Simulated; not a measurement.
# SmB6, r2SCAN: a self-consistent calculation at fixed positions

Program: an electronic-structure code (development build), plane waves with its own PAW datasets. The cell is a known structure type with other elements put in, at an estimated volume. It was generated, and needn't be a real material.

## Input

Lengths are in Å, energies in eV and positions fractional. Keys for the starting density, mixing and convergence are left out.

```yaml
crystal:
  lattice:
    - [4.07136001, 0.0, 0.0]
    - [0.0, 4.07136001, 0.0]
    - [0.0, 0.0, 4.07136001]
  atoms:
    - { symbol: Sm, position: [0.5, 0.5, 0.5] }
    - { symbol: B, position: [0.293, 0.0, 0.0] }
    - { symbol: B, position: [0.0, 0.293, 0.0] }
    - { symbol: B, position: [0.707, 0.0, 0.0] }
    - { symbol: B, position: [0.0, 0.707, 0.0] }
    - { symbol: B, position: [0.0, 0.0, 0.293] }
    - { symbol: B, position: [0.0, 0.0, 0.707] }
kpoints:
  mp_grid: { grid: [5, 5, 5], shift: [0.0, 0.0, 0.0] }
magnetization:
  spin_polarized: false
scf:
  occupations: { method: fermi_dirac }
  lower_state_search: standard
hamiltonian:
  pseudopotentials: { kind: paw }
  xc: r2scan
basis:
  ecutwfc: 500
```

## Result

- Free energy: -9196.2958 eV per cell, -1313.7565 eV per atom (its zero depends on the PAW datasets)
- Energy extrapolated to zero smearing: -9196.2364 eV per cell
- Valence electrons: 34
- k-points at the start of the run: 63 (the crystal's symmetry wasn't imposed)
- Spin: not polarised

Electrons near each atom are the smooth valence density's integral over a sphere (radii in Å: Sm 1.40, B 1.15). The spheres may overlap, only waves up to 11 Å⁻¹ are summed, and the values aren't ionic charges.

| Atom | Electrons |
|---|---|
| Sm 1 | 13.67 |
| B 2 | 3.82 |
| B 3 | 3.82 |
| B 4 | 3.82 |
| B 5 | 3.82 |
| B 6 | 3.82 |
| B 7 | 3.82 |

Long-wave Fourier components of the smooth valence density, as its integral over the cell times exp(-iG·r), in electrons:

| h k l | d, Å | Re | Im |
|---|---|---|---|
| 0 0 1 | 4.071 | -3.99 | 0.00 |
| 0 1 0 | 4.071 | -3.99 | 0.00 |
| 1 0 0 | 4.071 | -3.99 | 0.00 |
| 0 1 1 | 2.879 | 9.59 | 0.00 |
| 0 1 -1 | 2.879 | 9.59 | 0.00 |
| 1 0 1 | 2.879 | 9.59 | 0.00 |
| 1 0 -1 | 2.879 | 9.59 | 0.00 |
| 1 1 0 | 2.879 | 9.59 | 0.00 |
| 1 -1 0 | 2.879 | 9.59 | 0.00 |
| 1 1 1 | 2.351 | -8.12 | 0.00 |
| 1 1 -1 | 2.351 | -8.12 | 0.00 |
| 1 -1 1 | 2.351 | -8.12 | 0.00 |
| 1 -1 -1 | 2.351 | -8.12 | 0.00 |
| 0 0 2 | 2.036 | 6.63 | 0.00 |

This state isn't known to be the ground state.
